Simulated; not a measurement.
# CoC2N2Si2, PBEsol: a self-consistent calculation at fixed positions

Program: an electronic-structure code (development build), plane waves with its own PAW datasets. The cell is a known structure type with other elements put in, then strained and with its atoms displaced. It was generated, and needn't be a real material.

## Input

Lengths are in Å, energies in eV and positions fractional. Keys for the starting density, mixing and convergence are left out.

```yaml
crystal:
  lattice:
    - [0.003201, 3.455413, 0.003675]
    - [5.007043, -1.723154, -0.032197]
    - [1.627249, -0.004404, -5.615068]
  atoms:
    - { symbol: Co, position: [0.003185, 0.015616, 0.995365] }
    - { symbol: C, position: [0.781506, 0.529872, 0.774086] }
    - { symbol: C, position: [0.244948, 0.476327, 0.221171] }
    - { symbol: "N", position: [0.862039, 0.721223, 0.833518] }
    - { symbol: "N", position: [0.133612, 0.276513, 0.170252] }
    - { symbol: Si, position: [0.626553, 0.241732, 0.727093] }
    - { symbol: Si, position: [0.373183, 0.759455, 0.265977] }
kpoints:
  mp_grid: { grid: [6, 4, 3], shift: [0.0, 0.0, 0.0] }
magnetization:
  spin_polarized: false
scf:
  occupations: { method: fermi_dirac }
  lower_state_search: "off"
hamiltonian:
  pseudopotentials: { kind: paw }
  xc: pbesol
basis:
  ecutwfc: 420
```

## Result

- Free energy: -7578.9473 eV per cell, -1082.7068 eV per atom (its zero depends on the PAW datasets)
- Energy extrapolated to zero smearing: -7578.9006 eV per cell
- Valence electrons: 43
- k-points at the start of the run: 38
- Spin: not polarised

Electrons near each atom are the smooth valence density's integral over a sphere (radii in Å: Co 1.39, C 1.06, N 1.02, Si 1.40). The spheres may overlap, only waves up to 11 Å⁻¹ are summed, and the values aren't ionic charges.

| Atom | Electrons |
|---|---|
| Co 1 | 17.24 |
| C 2 | 5.23 |
| C 3 | 5.21 |
| N 4 | 5.45 |
| N 5 | 5.45 |
| Si 6 | 4.06 |
| Si 7 | 4.11 |

Long-wave Fourier components of the smooth valence density, as its integral over the cell times exp(-iG·r), in electrons:

| h k l | d, Å | Re | Im |
|---|---|---|---|
| 0 0 1 | 5.605 | 20.2 | 0.41 |
| 0 1 0 | 4.802 | 7.41 | -1.36 |
| 0 1 1 | 4.300 | 8.89 | -0.88 |
| 1 0 0 | 3.254 | 16.4 | -0.25 |
| 1 -1 0 | 3.249 | 15.7 | 1.04 |
| 0 1 -1 | 3.222 | 15.7 | -1.50 |
| 1 -1 -1 | 2.939 | 4.37 | 0.93 |
| 1 0 1 | 2.937 | 4.56 | 0.39 |
| 0 0 2 | 2.803 | 3.00 | 0.60 |
| 0 1 2 | 2.790 | 10.9 | -0.39 |
| 1 0 -1 | 2.705 | 23.1 | -0.86 |
| 1 -1 1 | 2.698 | 22.9 | 1.08 |
| 0 2 1 | 2.477 | 12.1 | -1.97 |
| 0 2 0 | 2.401 | 8.42 | -2.38 |

This state isn't known to be the ground state.
